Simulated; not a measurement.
# Si4Nb2, a composed functional: a self-consistent calculation at fixed positions

Program: an electronic-structure code (development build), plane waves with its own PAW datasets. The cell is a known structure type with other elements put in, then strained and with its atoms displaced. It was generated, and needn't be a real material.

## Input

Lengths are in Å, energies in eV and positions fractional. Keys for the starting density, mixing and convergence are left out.

```yaml
crystal:
  lattice:
    - [-0.052419, 3.124005, -0.018268]
    - [4.414201, -1.63451, 0.014684]
    - [-0.82798, 1.611761, -6.273014]
  atoms:
    - { symbol: Si, position: [0.230933, 0.270117, 0.96626] }
    - { symbol: Si, position: [0.900186, 0.726725, 0.035765] }
    - { symbol: Nb, position: [0.863195, 0.418142, 0.698273] }
    - { symbol: Nb, position: [0.180326, 0.625653, 0.318787] }
    - { symbol: Si, position: [0.602987, 0.798866, 0.608684] }
    - { symbol: Si, position: [0.40205, 0.210565, 0.391844] }
kpoints:
  mp_grid: { grid: [4, 3, 2], shift: [0, 0, 0] }
magnetization:
  spin_polarized: false
scf:
  occupations: { method: fermi_dirac }
hamiltonian:
  pseudopotentials: { kind: paw }
  xc: { exchange: pbe, correlation: pbe, exx: { coeff: 0.45, omega: 0.2 } }
basis:
  ecutwfc: 420
```

## Result

The hybrid ran on the mesh above. Its free energy and density were then corrected to a 6×4×3 mesh, by adding the change that a PBE run showed between the two meshes.

- Free energy: -11655.5198 eV per cell, -1942.5866 eV per atom (its zero depends on the PAW datasets)
- Valence electrons: 42
- k-points at the start of the run: 14
- Spin: not polarised

Electrons near each atom are the smooth valence density's integral over a sphere (radii in Å: Si 1.40, Nb 1.40). The spheres may overlap, only waves up to 11 Å⁻¹ are summed, and the values aren't ionic charges.

| Atom | Electrons |
|---|---|
| Si 1 | 3.80 |
| Si 2 | 3.86 |
| Nb 3 | 12.22 |
| Nb 4 | 12.14 |
| Si 5 | 3.96 |
| Si 6 | 3.78 |

Long-wave Fourier components of the smooth valence density, as its integral over the cell times exp(-iG·r), in electrons:

| h k l | d, Å | Re | Im |
|---|---|---|---|
| 0 0 1 | 6.263 | -6.98 | 0.42 |
| 0 1 0 | 4.350 | -14.3 | 2.04 |
| 0 1 -1 | 3.808 | -4.43 | 0.34 |
| 0 1 1 | 3.376 | 10.9 | -2.53 |
| 0 0 2 | 3.131 | -7.73 | 1.13 |
| 1 -1 1 | 2.925 | 8.27 | -1.06 |
| 1 0 0 | 2.855 | 6.31 | -1.29 |
| 1 -1 0 | 2.854 | -10.2 | -0.65 |
| 1 0 1 | 2.815 | -10.7 | 1.88 |
| 0 1 -2 | 2.711 | 9.68 | -0.33 |
| 1 -1 2 | 2.485 | 6.16 | -0.64 |
| 1 0 -1 | 2.424 | 6.88 | -0.51 |
| 0 1 2 | 2.400 | 2.66 | -0.39 |
| 1 -1 -1 | 2.359 | 1.13 | -0.30 |

This state isn't known to be the ground state.
